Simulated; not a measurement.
# WO3, revPBE0: a self-consistent calculation at fixed positions

Program: an electronic-structure code (development build), plane waves with its own PAW datasets. The system is an isolated atom, molecule or cluster in a periodic box.

## Input

Lengths are in Å, energies in eV and positions fractional. Keys for the starting density, mixing and convergence are left out.

```yaml
crystal:
  lattice:
    - [13.621614, 0.0, 0.0]
    - [0.0, 12.671389, 0.0]
    - [0.0, 0.0, 13.225692]
  atoms:
    - { symbol: W, position: [0.490618784, 0.508164349, 0.503609282] }
    - { symbol: O, position: [0.514647127, 0.41002732, 0.392842647] }
    - { symbol: O, position: [0.618575621, 0.523654452, 0.607157353] }
    - { symbol: O, position: [0.381424379, 0.58997268, 0.526601698] }
kpoints:
  mp_grid: { grid: [1, 1, 1], shift: [0, 0, 0] }
magnetization:
  spin_polarized: false
scf:
  occupations: { method: fermi_dirac }
hamiltonian:
  pseudopotentials: { kind: paw }
  xc: revpbe0
basis:
  ecutwfc: 420
```

## Result

- Free energy: -12085.9538 eV per cell, -3021.4885 eV per atom (its zero depends on the PAW datasets)
- Valence electrons: 32
- k-points at the start of the run: 1
- Spin: not polarised

Electrons near each atom are the smooth valence density's integral over a sphere (radii in Å: W 1.40, O 0.95). The spheres may overlap, only waves up to 11 Å⁻¹ are summed, and the values aren't ionic charges.

| Atom | Electrons |
|---|---|
| W 1 | 12.21 |
| O 2 | 5.48 |
| O 3 | 5.31 |
| O 4 | 5.58 |

Long-wave Fourier components of the smooth valence density, as its integral over the cell times exp(-iG·r), in electrons:

| h k l | d, Å | Re | Im |
|---|---|---|---|
| 1 0 0 | 13.622 | -27.8 | -0.10 |
| 0 0 1 | 13.226 | -28.3 | 1.33 |
| 0 1 0 | 12.671 | -29.1 | 1.56 |
| 1 0 1 | 9.489 | 23.1 | 1.03 |
| 1 0 -1 | 9.489 | 26.3 | 1.10 |
| 1 1 0 | 9.278 | 27.3 | -0.84 |
| 1 -1 0 | 9.278 | 23.3 | 0.01 |
| 0 1 1 | 9.150 | 22.5 | -3.66 |
| 0 1 -1 | 9.150 | 29.1 | -0.31 |
| 1 1 1 | 7.595 | -20.0 | 0.67 |
| 1 1 -1 | 7.595 | -29.1 | 0.15 |
| 1 -1 1 | 7.595 | -21.8 | -0.80 |
| 1 -1 -1 | 7.595 | -19.3 | -2.09 |
| 2 0 0 | 6.811 | 17.9 | 0.17 |

This state isn't known to be the ground state.
